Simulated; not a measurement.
# W2C2, HSE06: a self-consistent calculation at fixed positions

Program: an electronic-structure code (development build), plane waves with its own PAW datasets. The cell is strained, with displaced atoms. It was generated, and needn't be a real material.

## Input

Lengths are in Å, energies in eV and positions fractional. Keys for the starting density, mixing and convergence are left out.

```yaml
crystal:
  lattice:
    - [2.926518, -0.018674, -0.049615]
    - [-1.479432, 2.589127, 0.056182]
    - [-0.097109, 0.070907, 5.829896]
  atoms:
    - { symbol: W, position: [0.003026, 0.959661, 0.028478], spin: 1.0 }
    - { symbol: W, position: [0.001086, 0.918514, 0.514762], spin: 1.0 }
    - { symbol: C, position: [0.640822, 0.308751, 0.260506], spin: 0.0 }
    - { symbol: C, position: [0.646351, 0.279312, 0.721145], spin: 0.0 }
kpoints:
  mp_grid: { grid: [4, 4, 2], shift: [0, 0, 0] }
magnetization:
  spin_polarized: true
scf:
  occupations: { method: fermi_dirac }
hamiltonian:
  pseudopotentials: { kind: paw }
  xc: hse06
basis:
  ecutwfc: 420
```

## Result

The hybrid ran on the mesh above. Its free energy and density were then corrected to a 7×7×3 mesh, by adding the change that a PBE run showed between the two meshes.

- Free energy: -21272.8663 eV per cell, -5318.2166 eV per atom (its zero depends on the PAW datasets)
- Valence electrons: 36
- k-points at the start of the run: 20
- Spin: collinear, with every site's spin moment under 0.01 μB

Electrons near each atom are the smooth valence density's integral over a sphere (radii in Å: W 1.40, C 1.06). The spheres may overlap, only waves up to 11 Å⁻¹ are summed, and the values aren't ionic charges.

| Atom | Electrons |
|---|---|
| W 1 | 12.63 |
| W 2 | 13.05 |
| C 3 | 4.07 |
| C 4 | 4.04 |

Long-wave Fourier components of the smooth valence density, as its integral over the cell times exp(-iG·r), in electrons:

| h k l | d, Å | Re | Im |
|---|---|---|---|
| 0 0 1 | 5.826 | -1.01 | -1.03 |
| 0 0 2 | 2.913 | 9.05 | -4.38 |
| 0 1 0 | 2.579 | 9.88 | 0.74 |
| 1 -1 0 | 2.558 | 8.59 | -7.60 |
| 1 0 0 | 2.531 | 9.22 | 2.75 |
| 0 1 1 | 2.380 | 0.58 | -1.03 |
| 1 -1 -1 | 2.378 | 0.92 | 2.39 |
| 0 1 -1 | 2.338 | 0.47 | -0.66 |
| 1 0 -1 | 2.336 | 0.18 | -0.03 |
| 1 0 1 | 2.307 | 0.14 | -0.77 |
| 1 -1 1 | 2.307 | 0.36 | 0.76 |
| 1 -1 -2 | 1.962 | 8.70 | 0.71 |
| 0 1 2 | 1.954 | 7.42 | 2.92 |
| 0 0 3 | 1.942 | 0.49 | -0.72 |

This state isn't known to be the ground state.
